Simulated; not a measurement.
# Cl8InLi6, r2SCAN: a self-consistent calculation at fixed positions

Program: an electronic-structure code (development build), plane waves with its own PAW datasets. The cell is a known structure type with other elements put in, at an estimated volume. It was generated, and needn't be a real material.

## Input

Lengths are in Å, energies in eV and positions fractional. Keys for the starting density, mixing and convergence are left out.

```yaml
crystal:
  lattice:
    - [0.0, 5.250946, 5.250946]
    - [5.250946, 0.0, 5.250946]
    - [5.250946, 5.250946, 0.0]
  atoms:
    - { symbol: Cl, position: [0.25, 0.25, 0.25] }
    - { symbol: Cl, position: [0.75, 0.75, 0.75] }
    - { symbol: In, position: [0.0, 0.0, 0.0] }
    - { symbol: Li, position: [0.5, 0.0, 0.0] }
    - { symbol: Li, position: [0.5, 0.0, 0.5] }
    - { symbol: Li, position: [0.0, 0.5, 0.5] }
    - { symbol: Li, position: [0.0, 0.5, 0.0] }
    - { symbol: Li, position: [0.5, 0.5, 0.0] }
    - { symbol: Li, position: [0.0, 0.0, 0.5] }
    - { symbol: Cl, position: [0.755, 0.245, 0.245] }
    - { symbol: Cl, position: [0.245, 0.755, 0.245] }
    - { symbol: Cl, position: [0.245, 0.755, 0.755] }
    - { symbol: Cl, position: [0.755, 0.245, 0.755] }
    - { symbol: Cl, position: [0.245, 0.245, 0.755] }
    - { symbol: Cl, position: [0.755, 0.755, 0.245] }
kpoints:
  mp_grid: { grid: [3, 3, 3], shift: [0.0, 0.0, 0.0] }
magnetization:
  spin_polarized: false
scf:
  occupations: { method: fermi_dirac }
  lower_state_search: "off"
hamiltonian:
  pseudopotentials: { kind: paw }
  xc: r2scan
basis:
  ecutwfc: 500
```

## Result

- Free energy: -15537.7470 eV per cell, -1035.8498 eV per atom (its zero depends on the PAW datasets)
- Energy extrapolated to zero smearing: -15537.7016 eV per cell
- Valence electrons: 87
- k-points at the start of the run: 4
- Spin: not polarised

Electrons near each atom are the smooth valence density's integral over a sphere (radii in Å: Cl 1.28, In 1.40, Li 1.40). The spheres may overlap, only waves up to 11 Å⁻¹ are summed, and the values aren't ionic charges.

| Atom | Electrons |
|---|---|
| Cl 1 | 6.26 |
| Cl 2 | 6.26 |
| In 3 | 11.54 |
| Li 4 | 2.53 |
| Li 5 | 2.53 |
| Li 6 | 2.53 |
| Li 7 | 2.53 |
| Li 8 | 2.53 |
| Li 9 | 2.53 |
| Cl 10 | 6.27 |
| Cl 11 | 6.27 |
| Cl 12 | 6.27 |
| Cl 13 | 6.27 |
| Cl 14 | 6.27 |
| Cl 15 | 6.27 |

Long-wave Fourier components of the smooth valence density, as its integral over the cell times exp(-iG·r), in electrons:

| h k l | d, Å | Re | Im |
|---|---|---|---|
| 0 0 1 | 6.063 | 12.1 | 0.00 |
| 0 1 0 | 6.063 | 12.1 | 0.00 |
| 1 0 0 | 6.063 | 12.1 | 0.00 |
| 1 1 1 | 6.063 | 12.1 | 0.00 |
| 0 1 1 | 5.251 | 5.92 | 0.00 |
| 1 0 1 | 5.251 | 5.92 | 0.00 |
| 1 1 0 | 5.251 | 5.92 | 0.00 |
| 0 1 -1 | 3.713 | 4.96 | 0.00 |
| 1 0 -1 | 3.713 | 4.96 | 0.00 |
| 1 1 2 | 3.713 | 4.96 | 0.00 |
| 1 2 1 | 3.713 | 4.96 | 0.00 |
| 1 -1 0 | 3.713 | 4.96 | 0.00 |
| 2 1 1 | 3.713 | 4.96 | 0.00 |
| 0 1 2 | 3.166 | 7.62 | 0.00 |

This state isn't known to be the ground state.
